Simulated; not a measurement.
# Rh3LuB, PBE: a self-consistent calculation at fixed positions

Program: an electronic-structure code (development build), plane waves with its own PAW datasets. The cell is strained, with displaced atoms. It was generated, and needn't be a real material.

## Input

Lengths are in Å, energies in eV and positions fractional. Keys for the starting density, mixing and convergence are left out.

```yaml
crystal:
  lattice:
    - [4.029155, 0.001242, -0.020575]
    - [0.001242, 4.092335, -0.022783]
    - [-0.020575, -0.022783, 4.034926]
  atoms:
    - { symbol: Rh, position: [0.00736, 0.555374, 0.504871] }
    - { symbol: Rh, position: [0.48967, 0.006158, 0.505594] }
    - { symbol: Rh, position: [0.501661, 0.463873, 0.003807] }
    - { symbol: Lu, position: [0.978083, 0.019999, 0.977334] }
    - { symbol: B, position: [0.507645, 0.48516, 0.487797] }
kpoints:
  mp_grid: { grid: [5, 5, 5], shift: [0.5, 0.5, 0.0] }
magnetization:
  spin_polarized: false
scf:
  occupations: { method: fermi_dirac }
  lower_state_search: "off"
hamiltonian:
  pseudopotentials: { kind: paw }
  xc: pbe
basis:
  ecutwfc: 420
```

## Result

- Free energy: -34100.1139 eV per cell, -6820.0228 eV per atom (its zero depends on the PAW datasets)
- Energy extrapolated to zero smearing: -34100.0662 eV per cell
- Valence electrons: 79
- k-points at the start of the run: 63
- Spin: not polarised

Electrons near each atom are the smooth valence density's integral over a sphere (radii in Å: Rh 1.40, Lu 1.40, B 1.15). The spheres may overlap, only waves up to 11 Å⁻¹ are summed, and the values aren't ionic charges.

| Atom | Electrons |
|---|---|
| Rh 1 | 16.71 |
| Rh 2 | 16.72 |
| Rh 3 | 16.74 |
| Lu 4 | 23.20 |
| B 5 | 3.80 |

Long-wave Fourier components of the smooth valence density, as its integral over the cell times exp(-iG·r), in electrons:

| h k l | d, Å | Re | Im |
|---|---|---|---|
| 0 1 0 | 4.092 | 5.89 | -1.70 |
| 0 0 1 | 4.035 | 4.76 | 3.23 |
| 1 0 0 | 4.029 | 4.77 | 1.52 |
| 0 1 -1 | 2.889 | 6.94 | -10.2 |
| 1 1 0 | 2.872 | 8.26 | 6.21 |
| 1 -1 0 | 2.870 | 7.33 | -2.41 |
| 1 0 -1 | 2.866 | 7.63 | 0.79 |
| 0 1 1 | 2.857 | 7.17 | -4.58 |
| 1 0 1 | 2.837 | 7.04 | 6.10 |
| 1 1 -1 | 2.357 | 37.8 | -2.33 |
| 1 -1 1 | 2.339 | 36.7 | 6.39 |
| 1 -1 -1 | 2.338 | 37.6 | 4.04 |
| 1 1 1 | 2.323 | 37.1 | 0.18 |
| 0 2 0 | 2.046 | 31.3 | -4.99 |

This state isn't known to be the ground state.
